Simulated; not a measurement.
# La2Ta2Ge2O10, r2SCAN: a self-consistent calculation at fixed positions

Program: an electronic-structure code (development build), plane waves with its own PAW datasets. The cell is a known structure type with other elements put in, at an estimated volume. It was generated, and needn't be a real material.

## Input

Lengths are in Å, energies in eV and positions fractional. Keys for the starting density, mixing and convergence are left out.

```yaml
crystal:
  lattice:
    - [4.017183, 4.304264, 0.0]
    - [4.017183, -4.304264, 0.0]
    - [3.916675, 0.0, -6.910044]
  atoms:
    - { symbol: La, position: [0.3128, 0.6872, 0.25] }
    - { symbol: La, position: [0.6872, 0.3128, 0.75] }
    - { symbol: Ta, position: [0.0, 0.0, 0.0] }
    - { symbol: Ta, position: [0.0, 0.0, 0.5] }
    - { symbol: Ge, position: [0.36046, 0.63954, 0.75] }
    - { symbol: Ge, position: [0.63954, 0.36046, 0.25] }
    - { symbol: O, position: [0.0673, 0.9327, 0.25] }
    - { symbol: O, position: [0.9327, 0.0673, 0.75] }
    - { symbol: O, position: [0.6976, 0.7006, 0.1495] }
    - { symbol: O, position: [0.2994, 0.3024, 0.3505] }
    - { symbol: O, position: [0.3024, 0.2994, 0.8505] }
    - { symbol: O, position: [0.7006, 0.6976, 0.6495] }
    - { symbol: O, position: [0.2377, 0.7639, 0.94] }
    - { symbol: O, position: [0.2361, 0.7623, 0.56] }
    - { symbol: O, position: [0.7623, 0.2361, 0.06] }
    - { symbol: O, position: [0.7639, 0.2377, 0.44] }
kpoints:
  mp_grid: { grid: [4, 4, 3], shift: [0.5, 0.5, 0.0] }
magnetization:
  spin_polarized: false
scf:
  occupations: { method: fermi_dirac, width: 0.0887 }
  lower_state_search: "off"
hamiltonian:
  pseudopotentials: { kind: paw }
  xc: r2scan
basis:
  ecutwfc: 500
```

## Result

- Free energy: -46719.2914 eV per cell, -2919.9557 eV per atom (its zero depends on the PAW datasets)
- Energy extrapolated to zero smearing: -46719.1882 eV per cell
- Valence electrons: 136
- k-points at the start of the run: 16
- Spin: not polarised

Electrons near each atom are the smooth valence density's integral over a sphere (radii in Å: La 1.40, Ta 1.40, Ge 1.40, O 0.95). The spheres may overlap, only waves up to 11 Å⁻¹ are summed, and the values aren't ionic charges.

| Atom | Electrons |
|---|---|
| La 1 | 8.66 |
| La 2 | 8.66 |
| Ta 3 | 11.39 |
| Ta 4 | 11.39 |
| Ge 5 | 14.14 |
| Ge 6 | 14.14 |
| O 7 | 5.85 |
| O 8 | 5.85 |
| O 9 | 5.85 |
| O 10 | 5.85 |
| O 11 | 5.85 |
| O 12 | 5.85 |
| O 13 | 5.75 |
| O 14 | 5.75 |
| O 15 | 5.75 |
| O 16 | 5.75 |

Long-wave Fourier components of the smooth valence density, as its integral over the cell times exp(-iG·r), in electrons:

| h k l | d, Å | Re | Im |
|---|---|---|---|
| 0 1 0 | 5.426 | 3.90 | 0.00 |
| 1 0 0 | 5.426 | 3.90 | 0.00 |
| 0 1 1 | 5.385 | -7.64 | 0.00 |
| 1 0 1 | 5.385 | 7.64 | 0.00 |
| 1 -1 0 | 4.304 | 11.8 | 0.00 |
| 1 -1 -1 | 3.654 | 18.9 | 0.00 |
| 1 -1 1 | 3.654 | -18.9 | 0.00 |
| 1 0 -1 | 3.644 | -9.43 | 0.00 |
| 0 1 -1 | 3.644 | 9.43 | 0.00 |
| 0 1 2 | 3.606 | 44.8 | 0.00 |
| 1 0 2 | 3.606 | 44.8 | 0.00 |
| 1 1 0 | 3.495 | 59.7 | 0.00 |
| 0 0 2 | 3.455 | -17.1 | 0.00 |
| 1 1 2 | 3.451 | -17.5 | 0.00 |

This state isn't known to be the ground state.
